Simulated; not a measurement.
# V6Sb2, a composed functional: a self-consistent calculation at fixed positions

Program: an electronic-structure code (development build), plane waves with its own PAW datasets. The cell matches entry 1527515 of the Crystallography Open Database, at 0.995 times its volume per atom.

## Input

Lengths are in Å, energies in eV and positions fractional. Keys for the starting density, mixing and convergence are left out.

```yaml
crystal:
  lattice:
    - [4.891479, 0.0, 0.0]
    - [0.0, 4.891479, 0.0]
    - [0.0, 0.0, 4.891479]
  atoms:
    - { symbol: V, position: [0.25, 0.0, 0.5] }
    - { symbol: V, position: [0.5, 0.75, 0.0] }
    - { symbol: V, position: [0.75, 0.0, 0.5] }
    - { symbol: V, position: [0.5, 0.25, 0.0] }
    - { symbol: V, position: [0.0, 0.5, 0.75] }
    - { symbol: V, position: [0.0, 0.5, 0.25] }
    - { symbol: Sb, position: [0.0, 0.0, 0.0] }
    - { symbol: Sb, position: [0.5, 0.5, 0.5] }
kpoints:
  mp_grid: { grid: [4, 4, 4], shift: [0.5, 0.5, 0.5] }
magnetization:
  spin_polarized: false
scf:
  occupations: { method: methfessel_paxton, width: 0.0308 }
  lower_state_search: "off"
hamiltonian:
  pseudopotentials: { kind: paw }
  xc: { exchange: rpbe, correlation: none }
basis:
  ecutwfc: 420
```

## Result

- Free energy: -30168.1054 eV per cell, -3771.0132 eV per atom (its zero depends on the PAW datasets)
- Energy extrapolated to zero smearing: -30168.1054 eV per cell
- Valence electrons: 108
- k-points at the start of the run: 4
- Spin: not polarised

Electrons near each atom are the smooth valence density's integral over a sphere (radii in Å: V 1.40, Sb 1.40). The spheres may overlap, only waves up to 11 Å⁻¹ are summed, and the values aren't ionic charges.

| Atom | Electrons |
|---|---|
| V 1 | 12.49 |
| V 2 | 12.49 |
| V 3 | 12.49 |
| V 4 | 12.49 |
| V 5 | 12.49 |
| V 6 | 12.49 |
| Sb 7 | 13.62 |
| Sb 8 | 13.62 |

Long-wave Fourier components of the smooth valence density, as its integral over the cell times exp(-iG·r), in electrons:

| h k l | d, Å | Re | Im |
|---|---|---|---|
| 0 1 1 | 3.459 | 1.29 | 0.00 |
| 0 1 -1 | 3.459 | 1.29 | 0.00 |
| 1 0 1 | 3.459 | 1.29 | 0.00 |
| 1 0 -1 | 3.459 | 1.29 | 0.00 |
| 1 1 0 | 3.459 | 1.29 | 0.00 |
| 1 -1 0 | 3.459 | 1.29 | 0.00 |
| 0 0 2 | 2.446 | 28.9 | 0.00 |
| 0 2 0 | 2.446 | 28.9 | 0.00 |
| 2 0 0 | 2.446 | 28.9 | 0.00 |
| 0 1 2 | 2.188 | 25.1 | 0.00 |
| 0 1 -2 | 2.188 | 25.1 | 0.00 |
| 0 2 1 | 2.188 | -25.1 | 0.00 |
| 0 2 -1 | 2.188 | -25.1 | 0.00 |
| 1 0 2 | 2.188 | -25.1 | 0.00 |

This state isn't known to be the ground state.
